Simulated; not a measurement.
# TeCe2F2, PBE: a self-consistent calculation at fixed positions

Program: an electronic-structure code (development build), plane waves with its own PAW datasets. The cell is a known structure type with other elements put in, at an estimated volume. It was generated, and needn't be a real material.

## Input

Lengths are in Å, energies in eV and positions fractional. Keys for the starting density, mixing and convergence are left out.

```yaml
crystal:
  lattice:
    - [0.0, 4.1043263, 0.0]
    - [4.1043263, 0.0, 0.0]
    - [2.05216266, 2.05216266, -6.50561653]
  atoms:
    - { symbol: Te, position: [0.0, 0.0, 0.0] }
    - { symbol: Ce, position: [0.344, 0.344, 0.312], spin: 1, spin_axis: [0.23229, 0.63545, -0.73638] }
    - { symbol: Ce, position: [0.656, 0.656, 0.688], spin: 1, spin_axis: [-0.29373, 0.21607, 0.93115] }
    - { symbol: F, position: [0.25, 0.75, 0.5] }
    - { symbol: F, position: [0.75, 0.25, 0.5] }
kpoints:
  mp_grid: { grid: [5, 5, 3], shift: [0.5, 0.5, 0.5] }
magnetization:
  noncollinear: true
  spin_orbit: false
scf:
  occupations: { method: fermi_dirac }
hamiltonian:
  pseudopotentials: { kind: paw }
  xc: pbe
basis:
  ecutwfc: 420
```

## Result

- Free energy: -21754.2422 eV per cell, -4350.8484 eV per atom (its zero depends on the PAW datasets)
- Energy extrapolated to zero smearing: -21754.0446 eV per cell
- Valence electrons: 54
- k-points at the start of the run: 24
- Spin: spinor wavefunctions
- Total spin moment of the cell: about (-0.3, 3.6, 0.8) μB

Electrons near each atom are the smooth valence density's integral over a sphere (radii in Å: Te 1.40, Ce 1.40, F 0.96). The spheres may overlap, only waves up to 11 Å⁻¹ are summed, and the values aren't ionic charges. The spin moments are the program's own, under a smooth weight round each atom that overlaps its neighbours', so an atom can show some of a neighbour's spin and they needn't add up to the total.

| Atom | Electrons | Spin moment (x, y, z), μB |
|---|---|---|
| Te 1 | 14.14 | 0.00, -0.01, 0.00 |
| Ce 2 | 9.44 | -0.09, 1.24, 0.28 |
| Ce 3 | 9.44 | -0.09, 1.24, 0.28 |
| F 4 | 6.78 | -0.01, 0.10, 0.02 |
| F 5 | 6.78 | -0.01, 0.10, 0.02 |

Long-wave Fourier components of the smooth valence density, as its integral over the cell times exp(-iG·r), in electrons:

| h k l | d, Å | Re | Im |
|---|---|---|---|
| 0 0 1 | 6.506 | -6.21 | 0.00 |
| 0 1 0 | 3.914 | 4.07 | 0.00 |
| 1 0 0 | 3.914 | 4.07 | 0.00 |
| 0 1 1 | 3.914 | 4.07 | 0.00 |
| 1 0 1 | 3.914 | 4.07 | 0.00 |
| 0 0 2 | 3.253 | 13.9 | 0.00 |
| 0 1 -1 | 2.981 | 18.4 | 0.00 |
| 1 0 -1 | 2.981 | 18.4 | 0.00 |
| 0 1 2 | 2.981 | 18.4 | 0.00 |
| 1 0 2 | 2.981 | 18.4 | 0.00 |
| 1 1 1 | 2.902 | 7.37 | 0.00 |
| 1 -1 0 | 2.902 | 7.37 | 0.00 |
| 1 1 0 | 2.650 | 15.6 | 0.00 |
| 1 -1 1 | 2.650 | 15.6 | 0.00 |

This state isn't known to be the ground state. An open f shell has many self-consistent states, and a run often ends in a higher one.
